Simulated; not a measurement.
# O8Si2Na4, r2SCAN: a self-consistent calculation at fixed positions

Program: an electronic-structure code (development build), plane waves with its own PAW datasets. The cell is a known structure type with other elements put in, at an estimated volume, with no exact symmetry. It was generated, and needn't be a real material.

## Input

Lengths are in Å, energies in eV and positions fractional. Keys for the starting density, mixing and convergence are left out.

```yaml
crystal:
  lattice:
    - [-0.01963649, 4.53437439, 4.45463062]
    - [4.47548568, -0.02261466, 4.45760878]
    - [4.44780685, 4.50967373, 0.00506416]
  atoms:
    - { symbol: O, position: [0.260477, 0.261214, 0.265706] }
    - { symbol: O, position: [0.294252, 0.737553, 0.733596] }
    - { symbol: O, position: [0.261031, 0.255935, 0.717851] }
    - { symbol: O, position: [0.730414, 0.289608, 0.740372] }
    - { symbol: O, position: [0.708444, 0.260496, 0.264577] }
    - { symbol: O, position: [0.738146, 0.739727, 0.733731] }
    - { symbol: O, position: [0.264665, 0.716068, 0.261544] }
    - { symbol: O, position: [0.739013, 0.738277, 0.285431] }
    - { symbol: Si, position: [0.376328, 0.371802, 0.372012] }
    - { symbol: Si, position: [0.628955, 0.622754, 0.622685] }
    - { symbol: Na, position: [0.99634, 0.999017, 0.004789] }
    - { symbol: Na, position: [0.498479, 0.00795, 0.995914] }
    - { symbol: Na, position: [0.997982, 0.001284, 0.50108] }
    - { symbol: Na, position: [0.998904, 0.50279, 0.000587] }
kpoints:
  mp_grid: { grid: [4, 4, 4], shift: [0.5, 0.5, 0.5] }
magnetization:
  spin_polarized: false
scf:
  occupations: { method: fermi_dirac }
  lower_state_search: "off"
hamiltonian:
  pseudopotentials: { kind: paw }
  xc: r2scan
basis:
  ecutwfc: 500
```

## Result

- Free energy: -11783.3097 eV per cell, -841.6650 eV per atom (its zero depends on the PAW datasets)
- Energy extrapolated to zero smearing: -11782.9901 eV per cell
- Valence electrons: 92
- k-points at the start of the run: 32
- Spin: not polarised

Electrons near each atom are the smooth valence density's integral over a sphere (radii in Å: O 0.95, Si 1.40, Na 1.40). The spheres may overlap, only waves up to 11 Å⁻¹ are summed, and the values aren't ionic charges.

| Atom | Electrons |
|---|---|
| O 1 | 5.63 |
| O 2 | 5.60 |
| O 3 | 5.58 |
| O 4 | 5.62 |
| O 5 | 5.62 |
| O 6 | 5.61 |
| O 7 | 5.57 |
| O 8 | 5.62 |
| Si 9 | 5.31 |
| Si 10 | 5.50 |
| Na 11 | 8.44 |
| Na 12 | 8.45 |
| Na 13 | 8.43 |
| Na 14 | 8.42 |

Long-wave Fourier components of the smooth valence density, as its integral over the cell times exp(-iG·r), in electrons:

| h k l | d, Å | Re | Im |
|---|---|---|---|
| 0 1 0 | 5.200 | 7.74 | -0.31 |
| 1 0 0 | 5.195 | 6.76 | 0.33 |
| 1 1 1 | 5.166 | -7.07 | 0.33 |
| 0 0 1 | 5.158 | 7.18 | -0.06 |
| 1 0 1 | 4.533 | 0.01 | -0.66 |
| 0 1 1 | 4.471 | -0.01 | -0.38 |
| 1 1 0 | 4.454 | -0.16 | 0.38 |
| 1 -1 0 | 3.200 | 3.01 | -0.67 |
| 2 1 1 | 3.178 | -2.92 | -0.02 |
| 0 1 -1 | 3.176 | 2.61 | -0.35 |
| 1 1 2 | 3.167 | -2.79 | -0.24 |
| 1 2 1 | 3.158 | -2.63 | -0.32 |
| 1 0 -1 | 3.152 | 2.82 | 0.59 |
| 1 -1 1 | 2.734 | -15.0 | -0.72 |

This state isn't known to be the ground state.
